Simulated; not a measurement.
# DyB2Ru3, r2SCAN: a self-consistent calculation at fixed positions

Program: an electronic-structure code (development build), plane waves with its own PAW datasets. The cell is a known structure type with other elements put in, at an estimated volume. It was generated, and needn't be a real material.

## Input

Lengths are in Å, energies in eV and positions fractional. Keys for the starting density, mixing and convergence are left out.

```yaml
crystal:
  lattice:
    - [5.439781, 0.0, 0.0]
    - [-2.71989, 4.710993, 0.0]
    - [0.0, 0.0, 3.005228]
  atoms:
    - { symbol: Dy, position: [0.0, 0.0, 0.0] }
    - { symbol: B, position: [0.3333, 0.6667, 0.0] }
    - { symbol: B, position: [0.6666, 0.3333, 0.0] }
    - { symbol: Ru, position: [0.5, 0.0, 0.5] }
    - { symbol: Ru, position: [0.5, 0.5, 0.5] }
    - { symbol: Ru, position: [0.0, 0.5, 0.5] }
kpoints:
  mp_grid: { grid: [4, 4, 6], shift: [0.0, 0.0, 0.5] }
magnetization:
  spin_polarized: false
scf:
  occupations: { method: methfessel_paxton, width: 0.0158 }
hamiltonian:
  pseudopotentials: { kind: paw }
  xc: r2scan
basis:
  ecutwfc: 500
```

## Result

- Free energy: -28601.4196 eV per cell, -4766.9033 eV per atom (its zero depends on the PAW datasets)
- Energy extrapolated to zero smearing: -28601.4196 eV per cell
- Valence electrons: 74
- k-points at the start of the run: 48 (the crystal's symmetry wasn't imposed)
- Spin: not polarised

Electrons near each atom are the smooth valence density's integral over a sphere (radii in Å: Dy 1.40, B 1.15, Ru 1.40). The spheres may overlap, only waves up to 11 Å⁻¹ are summed, and the values aren't ionic charges.

| Atom | Electrons |
|---|---|
| Dy 1 | 17.94 |
| B 2 | 3.23 |
| B 3 | 3.23 |
| Ru 4 | 15.60 |
| Ru 5 | 15.60 |
| Ru 6 | 15.60 |

Long-wave Fourier components of the smooth valence density, as its integral over the cell times exp(-iG·r), in electrons:

| h k l | d, Å | Re | Im |
|---|---|---|---|
| 0 1 0 | 4.711 | 1.02 | 0.00 |
| 1 0 0 | 4.711 | 1.02 | 0.00 |
| 1 -1 0 | 4.711 | 1.02 | 0.00 |
| 0 0 1 | 3.005 | -13.6 | 0.00 |
| 1 1 0 | 2.720 | 5.05 | 0.00 |
| 1 -2 0 | 2.720 | 5.05 | 0.00 |
| 2 -1 0 | 2.720 | 5.05 | 0.00 |
| 0 1 1 | 2.534 | 18.1 | 0.00 |
| 0 1 -1 | 2.534 | 18.1 | 0.00 |
| 1 0 1 | 2.534 | 18.1 | 0.00 |
| 1 0 -1 | 2.534 | 18.1 | 0.00 |
| 1 -1 1 | 2.534 | 18.1 | 0.00 |
| 1 -1 -1 | 2.534 | 18.1 | 0.00 |
| 0 2 0 | 2.356 | 31.4 | 0.00 |

This state isn't known to be the ground state.
